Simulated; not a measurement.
# Sb2Na6, a composed functional: a self-consistent calculation at fixed positions

Program: an electronic-structure code (development build), plane waves with its own PAW datasets. The cell is strained, with displaced atoms. It was generated, and needn't be a real material.

## Input

Lengths are in Å, energies in eV and positions fractional. Keys for the starting density, mixing and convergence are left out.

```yaml
crystal:
  lattice:
    - [5.263711, 0.008652, -0.012492]
    - [-2.624363, 4.551664, 0.003815]
    - [-0.022153, -0.004978, 9.327155]
  atoms:
    - { symbol: Sb, position: [0.3367, 0.665867, 0.250153] }
    - { symbol: Sb, position: [0.648957, 0.317404, 0.744444] }
    - { symbol: Na, position: [0.996498, 0.006616, 0.238385] }
    - { symbol: Na, position: [0.990961, 0.994044, 0.752686] }
    - { symbol: Na, position: [0.350184, 0.647136, 0.597078] }
    - { symbol: Na, position: [0.672332, 0.336382, 0.078073] }
    - { symbol: Na, position: [0.329115, 0.664611, 0.916636] }
    - { symbol: Na, position: [0.643621, 0.324239, 0.427373] }
kpoints:
  mp_grid: { grid: [4, 4, 2], shift: [0.0, 0.0, 0.0] }
magnetization:
  spin_polarized: false
scf:
  occupations: { method: fermi_dirac }
  lower_state_search: "off"
hamiltonian:
  pseudopotentials: { kind: paw }
  xc: { exchange: b88, correlation: lda }
basis:
  ecutwfc: 420
```

## Result

- Free energy: -22130.6846 eV per cell, -2766.3356 eV per atom (its zero depends on the PAW datasets)
- Energy extrapolated to zero smearing: -22130.6827 eV per cell
- Valence electrons: 84
- k-points at the start of the run: 20
- Spin: not polarised

Electrons near each atom are the smooth valence density's integral over a sphere (radii in Å: Sb 1.40, Na 1.40). The spheres may overlap, only waves up to 11 Å⁻¹ are summed, and the values aren't ionic charges.

| Atom | Electrons |
|---|---|
| Sb 1 | 13.23 |
| Sb 2 | 13.26 |
| Na 3 | 8.32 |
| Na 4 | 8.32 |
| Na 5 | 8.27 |
| Na 6 | 8.26 |
| Na 7 | 8.26 |
| Na 8 | 8.27 |

Long-wave Fourier components of the smooth valence density, as its integral over the cell times exp(-iG·r), in electrons:

| h k l | d, Å | Re | Im |
|---|---|---|---|
| 0 0 1 | 9.327 | 0.52 | 1.36 |
| 0 0 2 | 4.663 | -24.0 | -2.55 |
| 1 0 0 | 4.564 | -14.5 | -0.14 |
| 0 1 0 | 4.556 | -11.6 | -1.31 |
| 1 -1 0 | 4.551 | -9.60 | 1.10 |
| 1 0 -1 | 4.107 | 9.08 | 0.98 |
| 1 -1 -1 | 4.096 | -8.03 | 0.58 |
| 0 1 -1 | 4.095 | -6.09 | 1.45 |
| 1 0 1 | 4.092 | -4.13 | -1.91 |
| 0 1 1 | 4.092 | 7.71 | 1.23 |
| 1 -1 1 | 4.085 | 5.59 | 0.42 |
| 1 0 -2 | 3.270 | -11.9 | 1.80 |
| 1 -1 -2 | 3.263 | -11.3 | -1.54 |
| 0 1 -2 | 3.261 | -11.4 | -2.57 |

This state isn't known to be the ground state.
